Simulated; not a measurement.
# FeNi, PBEsol with spin-orbit coupling: a self-consistent calculation at fixed positions

Program: an electronic-structure code (development build), plane waves with its own PAW datasets. The cell is a known structure type with other elements put in, at an estimated volume, with no exact symmetry. It was generated, and needn't be a real material.

## Input

Lengths are in Å, energies in eV and positions fractional. Keys for the starting density, mixing and convergence are left out.

```yaml
crystal:
  lattice:
    - [2.84190032, -0.01949046, -0.0522113]
    - [-0.02976449, 2.89062917, 0.01621978]
    - [-0.03768873, 0.07260899, 2.7840265]
  atoms:
    - { symbol: Fe, position: [0.000446341, 0.996602989, 0.011027705], spin: 3.16, spin_axis: [0.0, 0.0, 1.0] }
    - { symbol: Ni, position: [0.523019386, 0.515790352, 0.51748985], spin: 1.58, spin_axis: [0.96298, 0.0, 0.26957] }
kpoints:
  mp_grid: { grid: [6, 6, 6], shift: [0.0, 0.0, 0.5] }
magnetization:
  noncollinear: true
  spin_orbit: true
scf:
  occupations: { method: fermi_dirac }
hamiltonian:
  pseudopotentials: { kind: paw_fr }
  xc: pbesol
basis:
  ecutwfc: 420
```

## Result

The moments were held by a constraint that the input above leaves out: spin_locking {"lock_directions": true}.

- Free energy: -10253.9042 eV per cell, -5126.9521 eV per atom (its zero depends on the PAW datasets)
- Energy extrapolated to zero smearing: -10253.8431 eV per cell
- Valence electrons: 34
- k-points at the start of the run: 216
- Spin: spinor wavefunctions
- Total spin moment of the cell: about (0.3, 0.0, 2.9) μB

Electrons near each atom are the smooth valence density's integral over a sphere (radii in Å: Fe 1.40, Ni 1.38). The spheres may overlap, only waves up to 11 Å⁻¹ are summed, and the values aren't ionic charges. The spin moments are the program's own, under a smooth weight round each atom that overlaps its neighbours', so an atom can show some of a neighbour's spin and they needn't add up to the total.

| Atom | Electrons | Spin moment (x, y, z), μB |
|---|---|---|
| Fe 1 | 15.81 | 0.00, 0.00, 2.63 |
| Ni 2 | 17.93 | 0.29, 0.00, 0.16 |

Long-wave Fourier components of the smooth valence density, as its integral over the cell times exp(-iG·r), in electrons:

| h k l | d, Å | Re | Im |
|---|---|---|---|
| 0 1 0 | 2.889 | -2.15 | 1.57 |
| 1 0 0 | 2.841 | -2.08 | 1.89 |
| 0 0 1 | 2.782 | -2.16 | 0.69 |
| 1 -1 0 | 2.042 | 19.1 | -0.69 |
| 0 1 1 | 2.036 | 18.8 | -2.60 |
| 1 0 -1 | 2.020 | 18.9 | 0.19 |
| 1 1 0 | 2.009 | 18.5 | -2.37 |
| 0 1 -1 | 1.974 | 18.5 | 0.85 |
| 1 0 1 | 1.957 | 18.0 | -3.16 |
| 1 -1 -1 | 1.683 | -1.94 | -0.26 |
| 1 1 -1 | 1.629 | -1.86 | 1.72 |
| 1 1 1 | 1.629 | -1.39 | 2.63 |
| 1 -1 1 | 1.612 | -1.83 | 0.70 |
| 0 2 0 | 1.444 | 12.9 | -1.23 |
